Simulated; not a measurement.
# Cd13Ru, PBE: a self-consistent calculation at fixed positions

Program: an electronic-structure code (development build), plane waves with its own PAW datasets. The cell is a known structure type with other elements put in, at an estimated volume. It was generated, and needn't be a real material.

## Input

Lengths are in Å, energies in eV and positions fractional. Keys for the starting density, mixing and convergence are left out.

```yaml
crystal:
  lattice:
    - [4.30153, 4.422954, 4.693896]
    - [4.30153, -4.422954, 4.693896]
    - [3.508932, 0.0, -4.693896]
  atoms:
    - { symbol: Cd, position: [0.3755, 0.7805, 0.322] }
    - { symbol: Cd, position: [0.2195, 0.6245, 0.678] }
    - { symbol: Cd, position: [0.6245, 0.2195, 0.678] }
    - { symbol: Cd, position: [0.7805, 0.3755, 0.322] }
    - { symbol: Ru, position: [0.0, 0.0, 0.5] }
    - { symbol: Cd, position: [0.353, 0.0, 0.8] }
    - { symbol: Cd, position: [0.0, 0.647, 0.2] }
    - { symbol: Cd, position: [0.647, 0.0, 0.2] }
    - { symbol: Cd, position: [0.0, 0.353, 0.8] }
    - { symbol: Cd, position: [0.219, 0.219, 0.361] }
    - { symbol: Cd, position: [0.781, 0.781, 0.639] }
    - { symbol: Cd, position: [0.611, 0.611, 0.93] }
    - { symbol: Cd, position: [0.389, 0.389, 0.07] }
    - { symbol: Cd, position: [0.0, 0.0, 0.0] }
kpoints:
  mp_grid: { grid: [3, 3, 3], shift: [0.5, 0.5, 0.5] }
magnetization:
  spin_polarized: false
scf:
  occupations: { method: fermi_dirac }
  lower_state_search: "off"
hamiltonian:
  pseudopotentials: { kind: paw }
  xc: pbe
basis:
  ecutwfc: 420
```

## Result

- Free energy: -113186.0725 eV per cell, -8084.7195 eV per atom (its zero depends on the PAW datasets)
- Energy extrapolated to zero smearing: -113185.9901 eV per cell
- Valence electrons: 276
- k-points at the start of the run: 10
- Spin: not polarised

Electrons near each atom are the smooth valence density's integral over a sphere (radii in Å: Cd 1.40, Ru 1.40). The spheres may overlap, only waves up to 11 Å⁻¹ are summed, and the values aren't ionic charges.

| Atom | Electrons |
|---|---|
| Cd 1 | 18.65 |
| Cd 2 | 18.65 |
| Cd 3 | 18.65 |
| Cd 4 | 18.65 |
| Ru 5 | 14.82 |
| Cd 6 | 18.67 |
| Cd 7 | 18.67 |
| Cd 8 | 18.67 |
| Cd 9 | 18.67 |
| Cd 10 | 18.66 |
| Cd 11 | 18.66 |
| Cd 12 | 18.70 |
| Cd 13 | 18.70 |
| Cd 14 | 18.71 |

Long-wave Fourier components of the smooth valence density, as its integral over the cell times exp(-iG·r), in electrons:

| h k l | d, Å | Re | Im |
|---|---|---|---|
| 0 1 0 | 7.223 | 7.42 | 0.00 |
| 1 0 0 | 7.223 | 7.42 | 0.00 |
| 1 1 0 | 6.256 | 1.88 | 0.00 |
| 0 0 1 | 5.758 | 4.01 | 0.00 |
| 0 1 -1 | 4.758 | -11.4 | 0.00 |
| 1 0 -1 | 4.758 | -11.4 | 0.00 |
| 1 1 -1 | 4.694 | -4.86 | 0.00 |
| 1 -1 0 | 4.423 | 0.85 | 0.00 |
| 0 1 1 | 4.284 | -12.0 | 0.00 |
| 1 0 1 | 4.284 | -12.0 | 0.00 |
| 1 1 1 | 3.891 | 5.14 | 0.00 |
| 1 2 0 | 3.772 | -3.37 | 0.00 |
| 2 1 0 | 3.772 | -3.37 | 0.00 |
| 0 2 0 | 3.611 | -2.07 | 0.00 |

This state isn't known to be the ground state.
